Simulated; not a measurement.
# N4Be4Ca2, a composed functional: a self-consistent calculation at fixed positions

Program: an electronic-structure code (development build), plane waves with its own PAW datasets. The cell matches entry 1535033 of the Crystallography Open Database, at 1.042 times its volume per atom.

## Input

Lengths are in Å, energies in eV and positions fractional. Keys for the starting density, mixing and convergence are left out.

```yaml
crystal:
  lattice:
    - [-2.819006, 2.819006, 3.487174]
    - [2.819006, -2.819006, 3.487174]
    - [2.819006, 2.819006, -3.487174]
  atoms:
    - { symbol: "N", position: [0.3312, 0.8312, 0.1624] }
    - { symbol: "N", position: [0.8312, 0.6688, 0.5] }
    - { symbol: "N", position: [0.6688, 0.1688, 0.8376] }
    - { symbol: "N", position: [0.1688, 0.3312, 0.5] }
    - { symbol: Be, position: [0.8794, 0.3794, 0.2588] }
    - { symbol: Be, position: [0.3794, 0.1206, 0.5] }
    - { symbol: Be, position: [0.1206, 0.6206, 0.7412] }
    - { symbol: Be, position: [0.6206, 0.8794, 0.5] }
    - { symbol: Ca, position: [0.25, 0.25, 0.0] }
    - { symbol: Ca, position: [0.75, 0.75, 0.0] }
kpoints:
  mp_grid: { grid: [4, 4, 5], shift: [0.5, 0.5, 0.0] }
magnetization:
  spin_polarized: false
scf:
  occupations: { method: fermi_dirac, width: 0.0252 }
  lower_state_search: "off"
hamiltonian:
  pseudopotentials: { kind: paw }
  xc: { exchange: { b88: 0.37, pbe: 0.63 }, correlation: vwn5 }
basis:
  ecutwfc: 420
```

## Result

- Free energy: -5640.1057 eV per cell, -564.0106 eV per atom (its zero depends on the PAW datasets)
- Energy extrapolated to zero smearing: -5640.1057 eV per cell
- Valence electrons: 48
- k-points at the start of the run: 26
- Spin: not polarised

Electrons near each atom are the smooth valence density's integral over a sphere (radii in Å: N 1.02, Be 1.31, Ca 1.40). The spheres may overlap, only waves up to 11 Å⁻¹ are summed, and the values aren't ionic charges.

| Atom | Electrons |
|---|---|
| N 1 | 5.09 |
| N 2 | 5.09 |
| N 3 | 5.09 |
| N 4 | 5.09 |
| Be 5 | 3.72 |
| Be 6 | 3.72 |
| Be 7 | 3.72 |
| Be 8 | 3.72 |
| Ca 9 | 8.50 |
| Ca 10 | 8.50 |

Long-wave Fourier components of the smooth valence density, as its integral over the cell times exp(-iG·r), in electrons:

| h k l | d, Å | Re | Im |
|---|---|---|---|
| 0 0 1 | 3.987 | 7.74 | 0.00 |
| 1 -1 0 | 3.987 | 7.74 | 0.00 |
| 1 1 -1 | 3.487 | 6.58 | 0.00 |
| 1 -1 1 | 2.819 | 3.67 | 0.00 |
| 1 -1 -1 | 2.819 | 3.67 | 0.00 |
| 0 2 -1 | 2.625 | -13.9 | 0.00 |
| 1 1 0 | 2.625 | -13.9 | 0.00 |
| 1 1 -2 | 2.625 | -13.9 | 0.00 |
| 2 0 -1 | 2.625 | -13.9 | 0.00 |
| 0 1 1 | 2.371 | 7.66 | 0.00 |
| 0 1 -2 | 2.371 | -7.66 | 0.00 |
| 1 0 1 | 2.371 | -7.66 | 0.00 |
| 1 0 -2 | 2.371 | 7.66 | 0.00 |
| 1 -2 0 | 2.371 | -7.66 | 0.00 |

This state isn't known to be the ground state.
